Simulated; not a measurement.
# MoYSr2O6, PBE +U with spin-orbit coupling: a self-consistent calculation at fixed positions

Program: an electronic-structure code (development build), plane waves with its own PAW datasets. The cell is a known structure type with other elements put in, at an estimated volume. It was generated, and needn't be a real material.

## Input

Lengths are in Å, energies in eV and positions fractional. Keys for the starting density, mixing and convergence are left out.

```yaml
crystal:
  lattice:
    - [0.0, 4.23663844, 4.23663844]
    - [4.23663844, 0.0, 4.23663844]
    - [4.23663844, 4.23663844, 0.0]
  atoms:
    - { symbol: Mo, position: [0.0, 0.0, 0.0] }
    - { symbol: "Y", position: [0.5, 0.5, 0.5] }
    - { symbol: Sr, position: [0.25, 0.25, 0.25] }
    - { symbol: Sr, position: [0.75, 0.75, 0.75] }
    - { symbol: O, position: [0.763180353, 0.236819647, 0.236819647] }
    - { symbol: O, position: [0.236819647, 0.763180353, 0.763180353] }
    - { symbol: O, position: [0.236819647, 0.763180353, 0.236819647] }
    - { symbol: O, position: [0.763180353, 0.236819647, 0.763180353] }
    - { symbol: O, position: [0.236819647, 0.236819647, 0.763180353] }
    - { symbol: O, position: [0.763180353, 0.763180353, 0.236819647] }
kpoints:
  mp_grid: { grid: [4, 4, 4], shift: [0.0, 0.0, 0.0] }
magnetization:
  noncollinear: true
  spin_orbit: true
scf:
  occupations: { method: gaussian, width: 0.0283 }
hamiltonian:
  pseudopotentials: { kind: paw_fr }
  xc: pbe
  hubbard:
    projectors: all-electron-ortho-atomic
    sites: [{ species: Mo, l: d, u_eff: 1.79 }]
basis:
  ecutwfc: 420
```

## Result

- Free energy: -19311.1543 eV per cell, -1931.1154 eV per atom (its zero depends on the PAW datasets)
- Energy extrapolated to zero smearing: -19311.1506 eV per cell
- Valence electrons: 81
- k-points at the start of the run: 8
- Spin: spinor wavefunctions, with every site's spin moment under 0.01 μB

Electrons near each atom are the smooth valence density's integral over a sphere (radii in Å: Mo 1.40, Y 1.40, Sr 1.40, O 0.95). The spheres may overlap, only waves up to 11 Å⁻¹ are summed, and the values aren't ionic charges.

| Atom | Electrons |
|---|---|
| Mo 1 | 13.09 |
| Y 2 | 9.20 |
| Sr 3 | 7.92 |
| Sr 4 | 7.92 |
| O 5 | 5.67 |
| O 6 | 5.67 |
| O 7 | 5.67 |
| O 8 | 5.67 |
| O 9 | 5.67 |
| O 10 | 5.67 |

Eigenvalues of the Hubbard occupation matrices (spin and orbital together):

- Mo 1 4d: 0.37 0.37 0.39 0.39 0.39 0.39 0.47 0.47 0.47 0.47

Long-wave Fourier components of the smooth valence density, as the integral over the cell of the density times exp(-iG·r), in electrons:

| h k l | d, Å | Re | Im |
|---|---|---|---|
| 0 0 1 | 4.892 | 5.46 | 0.00 |
| 0 1 0 | 4.892 | 5.46 | 0.00 |
| 1 0 0 | 4.892 | 5.46 | 0.00 |
| 1 1 1 | 4.892 | 5.46 | 0.00 |
| 0 1 1 | 4.237 | 15.1 | 0.00 |
| 1 0 1 | 4.237 | 15.1 | 0.00 |
| 1 1 0 | 4.237 | 15.1 | 0.00 |
| 0 1 -1 | 2.996 | 13.1 | 0.00 |
| 1 0 -1 | 2.996 | 13.1 | 0.00 |
| 1 1 2 | 2.996 | 13.1 | 0.00 |
| 1 2 1 | 2.996 | 13.1 | 0.00 |
| 1 -1 0 | 2.996 | 13.1 | 0.00 |
| 2 1 1 | 2.996 | 13.1 | 0.00 |
| 0 1 2 | 2.555 | 1.26 | 0.00 |

A later search on this cell and these settings reached a state 17 meV per atom lower, so the state above isn't the ground state.
